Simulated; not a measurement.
# S2ORb3In, HSE06: a self-consistent calculation at fixed positions

Program: an electronic-structure code (development build), plane waves with its own PAW datasets. The cell is a crystal's, with a point defect. It was generated, and needn't be a real material.

## Input

Lengths are in Å, energies in eV and positions fractional. Keys for the starting density, mixing and convergence are left out.

```yaml
crystal:
  lattice:
    - [-0.016638, 5.286032, -0.002908]
    - [5.328924, -0.016638, -0.023314]
    - [2.693079, 2.639304, -8.381428]
  atoms:
    - { symbol: S, position: [0.358119, 0.407687, 0.296008] }
    - { symbol: S, position: [0.63409, 0.605731, 0.716803] }
    - { symbol: O, position: [0.959513, 0.959797, 0.013581] }
    - { symbol: Rb, position: [0.184906, 0.171811, 0.682522] }
    - { symbol: Rb, position: [0.834893, 0.84098, 0.297352] }
    - { symbol: Rb, position: [0.486081, 0.982373, 0.009271] }
    - { symbol: In, position: [0.028005, 0.536642, 0.007272] }
kpoints:
  mp_grid: { grid: [2, 2, 1], shift: [0, 0, 0] }
magnetization:
  spin_polarized: false
scf:
  occupations: { method: methfessel_paxton, width: 0.1857 }
hamiltonian:
  pseudopotentials: { kind: paw }
  xc: hse06
basis:
  ecutwfc: 420
```

## Result

The hybrid ran on the mesh above. Its free energy and density were then corrected to a 4×4×2 mesh, by adding the change that a PBE run showed between the two meshes.

- Free energy: -17784.3476 eV per cell, -2540.6211 eV per atom (its zero depends on the PAW datasets)
- Valence electrons: 58
- k-points at the start of the run: 4
- Spin: not polarised

Electrons near each atom are the smooth valence density's integral over a sphere (radii in Å: S 1.32, O 0.95, Rb 1.40, In 1.40). The spheres may overlap, only waves up to 11 Å⁻¹ are summed, and the values aren't ionic charges.

| Atom | Electrons |
|---|---|
| S 1 | 5.07 |
| S 2 | 5.04 |
| O 3 | 5.57 |
| Rb 4 | 7.47 |
| Rb 5 | 7.53 |
| Rb 6 | 7.53 |
| In 7 | 11.07 |

Long-wave Fourier components of the smooth valence density, as its integral over the cell times exp(-iG·r), in electrons:

| h k l | d, Å | Re | Im |
|---|---|---|---|
| 0 0 1 | 8.368 | 17.3 | -1.75 |
| 0 1 1 | 5.090 | 7.18 | 4.58 |
| 0 1 0 | 5.065 | 1.15 | 4.55 |
| 1 0 1 | 5.042 | 12.3 | -1.42 |
| 1 0 0 | 5.039 | 8.75 | -1.47 |
| 0 0 2 | 4.184 | 4.54 | -2.91 |
| 0 1 2 | 3.870 | -0.59 | 1.45 |
| 1 0 2 | 3.839 | 5.35 | -2.77 |
| 0 1 -1 | 3.837 | -3.46 | 5.39 |
| 1 0 -1 | 3.835 | 4.52 | 1.58 |
| 1 -1 0 | 3.765 | 8.88 | -0.08 |
| 1 1 1 | 3.741 | 8.83 | 4.45 |
| 1 -1 -1 | 3.440 | -15.2 | -0.59 |
| 1 -1 1 | 3.426 | -11.1 | -0.25 |

This state isn't known to be the ground state.
